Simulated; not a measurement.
# Cl8Tl2PdHg2, a composed functional: a self-consistent calculation at fixed positions

Program: an electronic-structure code (development build), plane waves with its own PAW datasets. The cell is strained, with displaced atoms. It was generated, and needn't be a real material.

## Input

Lengths are in Å, energies in eV and positions fractional. Keys for the starting density, mixing and convergence are left out.

```yaml
crystal:
  lattice:
    - [5.594684, 3.530593, -0.058204]
    - [5.515719, -3.397285, -0.126152]
    - [3.305431, -0.055074, -9.163652]
  atoms:
    - { symbol: Cl, position: [0.917732, 0.917193, 0.694733] }
    - { symbol: Cl, position: [0.08698, 0.076687, 0.303441] }
    - { symbol: Tl, position: [0.410465, 0.388928, 0.835414] }
    - { symbol: Tl, position: [0.600976, 0.603853, 0.162865] }
    - { symbol: Pd, position: [0.001408, 0.998581, 0.004531] }
    - { symbol: Cl, position: [0.347702, 0.354916, 0.497708] }
    - { symbol: Cl, position: [0.655676, 0.643417, 0.503365] }
    - { symbol: Hg, position: [0.132354, 0.12418, 0.598192] }
    - { symbol: Hg, position: [0.869068, 0.875324, 0.398234] }
    - { symbol: Cl, position: [0.895767, 0.382168, 0.87533] }
    - { symbol: Cl, position: [0.62343, 0.100159, 0.126853] }
    - { symbol: Cl, position: [0.109682, 0.630041, 0.131155] }
    - { symbol: Cl, position: [0.375186, 0.893442, 0.870047] }
kpoints:
  mp_grid: { grid: [3, 3, 2], shift: [0.0, 0.0, 0.5] }
magnetization:
  spin_polarized: false
scf:
  occupations: { method: fermi_dirac, width: 0.0117 }
  lower_state_search: "off"
hamiltonian:
  pseudopotentials: { kind: paw }
  xc: { exchange: r2scan, correlation: pbe }
basis:
  ecutwfc: 500
```

## Result

- Free energy: -66231.4877 eV per cell, -5094.7298 eV per atom (its zero depends on the PAW datasets)
- Energy extrapolated to zero smearing: -66231.4877 eV per cell
- Valence electrons: 140
- k-points at the start of the run: 9
- Spin: not polarised

Electrons near each atom are the smooth valence density's integral over a sphere (radii in Å: Cl 1.28, Tl 1.40, Pd 1.40, Hg 1.40). The spheres may overlap, only waves up to 11 Å⁻¹ are summed, and the values aren't ionic charges.

| Atom | Electrons |
|---|---|
| Cl 1 | 6.34 |
| Cl 2 | 6.35 |
| Tl 3 | 11.10 |
| Tl 4 | 11.11 |
| Pd 5 | 17.45 |
| Cl 6 | 6.25 |
| Cl 7 | 6.26 |
| Hg 8 | 18.65 |
| Hg 9 | 18.67 |
| Cl 10 | 6.27 |
| Cl 11 | 6.26 |
| Cl 12 | 6.32 |
| Cl 13 | 6.25 |

Long-wave Fourier components of the smooth valence density, as its integral over the cell times exp(-iG·r), in electrons:

| h k l | d, Å | Re | Im |
|---|---|---|---|
| 0 0 1 | 9.106 | -0.35 | -0.83 |
| 1 0 0 | 5.841 | 25.9 | 0.12 |
| 0 1 0 | 5.686 | 27.5 | 0.47 |
| 1 1 1 | 5.413 | 29.2 | -0.62 |
| 1 0 1 | 5.383 | 11.6 | -0.68 |
| 0 1 1 | 5.359 | 12.6 | -0.46 |
| 1 1 0 | 5.193 | 19.4 | 0.00 |
| 1 0 -1 | 4.553 | -25.9 | 1.50 |
| 0 0 2 | 4.553 | 17.0 | -0.85 |
| 0 1 -1 | 4.421 | -26.3 | 0.90 |
| 1 1 2 | 4.253 | -15.5 | -1.80 |
| 0 1 2 | 3.989 | 8.13 | -1.34 |
| 1 0 2 | 3.958 | 7.01 | -0.93 |
| 1 1 -1 | 3.948 | 7.60 | 0.45 |

This state isn't known to be the ground state.
